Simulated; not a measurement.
# K2CdSe2O6, LDA: a self-consistent calculation at fixed positions

Program: an electronic-structure code (development build), plane waves with its own PAW datasets. The cell is a slab in vacuum. It was generated, and needn't be a real material.

## Input

Lengths are in Å, energies in eV and positions fractional. Keys for the starting density, mixing and convergence are left out.

```yaml
crystal:
  lattice:
    - [5.843245, 0.0, 0.0]
    - [-2.924574, -4.751963, 0.0]
    - [0.0, 0.0, 21.53611303]
  atoms:
    - { symbol: K, position: [0.375069, 0.732077, 0.50023507] }
    - { symbol: K, position: [0.032755, 0.008118, 0.54633415] }
    - { symbol: Cd, position: [0.049176, 0.025378, 0.36805556] }
    - { symbol: Se, position: [0.671265, 0.322769, 0.63194444] }
    - { symbol: Se, position: [0.650693, 0.305385, 0.41474757] }
    - { symbol: O, position: [0.520335, 0.465435, 0.5939984] }
    - { symbol: O, position: [0.98392, 0.46322, 0.59118765] }
    - { symbol: O, position: [0.529492, 0.012384, 0.59243155] }
    - { symbol: O, position: [0.838051, 0.150197, 0.44831347] }
    - { symbol: O, position: [0.864313, 0.626775, 0.44817723] }
    - { symbol: O, position: [0.379862, 0.156632, 0.44163814] }
kpoints:
  mp_grid: { grid: [4, 4, 1], shift: [0.5, 0.5, 0.0] }
magnetization:
  spin_polarized: false
scf:
  occupations: { method: fermi_dirac }
hamiltonian:
  pseudopotentials: { kind: paw }
  xc: lda
basis:
  ecutwfc: 420
efield:
  axis: 3
  dipole_correction: true
  amplitude: -0.093
```

## Result

- Free energy: -25200.5805 eV per cell, -2290.9619 eV per atom (its zero depends on the PAW datasets)
- Energy extrapolated to zero smearing: -25200.4485 eV per cell
- Valence electrons: 106
- k-points at the start of the run: 8
- Spin: not polarised

Electrons near each atom are the smooth valence density's integral over a sphere (radii in Å: K 1.40, Cd 1.40, Se 1.40, O 0.95). The spheres may overlap, only waves up to 11 Å⁻¹ are summed, and the values aren't ionic charges.

| Atom | Electrons |
|---|---|
| K 1 | 7.87 |
| K 2 | 7.83 |
| Cd 3 | 18.53 |
| Se 4 | 16.59 |
| Se 5 | 17.49 |
| O 6 | 5.66 |
| O 7 | 5.52 |
| O 8 | 5.64 |
| O 9 | 5.55 |
| O 10 | 5.64 |
| O 11 | 6.07 |

Long-wave Fourier components of the smooth valence density, as its integral over the cell times exp(-iG·r), in electrons:

| h k l | d, Å | Re | Im |
|---|---|---|---|
| 0 0 1 | 21.536 | -86.9 | -4.47 |
| 0 0 2 | 10.768 | 40.7 | 7.37 |
| 0 0 3 | 7.179 | 7.61 | -8.33 |
| 0 0 4 | 5.384 | -35.8 | 8.25 |
| 1 -1 0 | 4.979 | -2.55 | -26.3 |
| 1 0 0 | 4.976 | 1.02 | 18.5 |
| 1 -1 1 | 4.851 | 2.73 | 4.76 |
| 1 -1 -1 | 4.851 | 4.76 | 34.7 |
| 1 0 1 | 4.849 | -5.63 | -28.5 |
| 1 0 -1 | 4.849 | 6.56 | 0.08 |
| 0 1 0 | 4.752 | 9.34 | -28.2 |
| 0 1 1 | 4.640 | -6.66 | 4.95 |
| 0 1 -1 | 4.640 | -7.10 | 36.7 |
| 1 -1 2 | 4.519 | -1.76 | 14.3 |

This state isn't known to be the ground state.
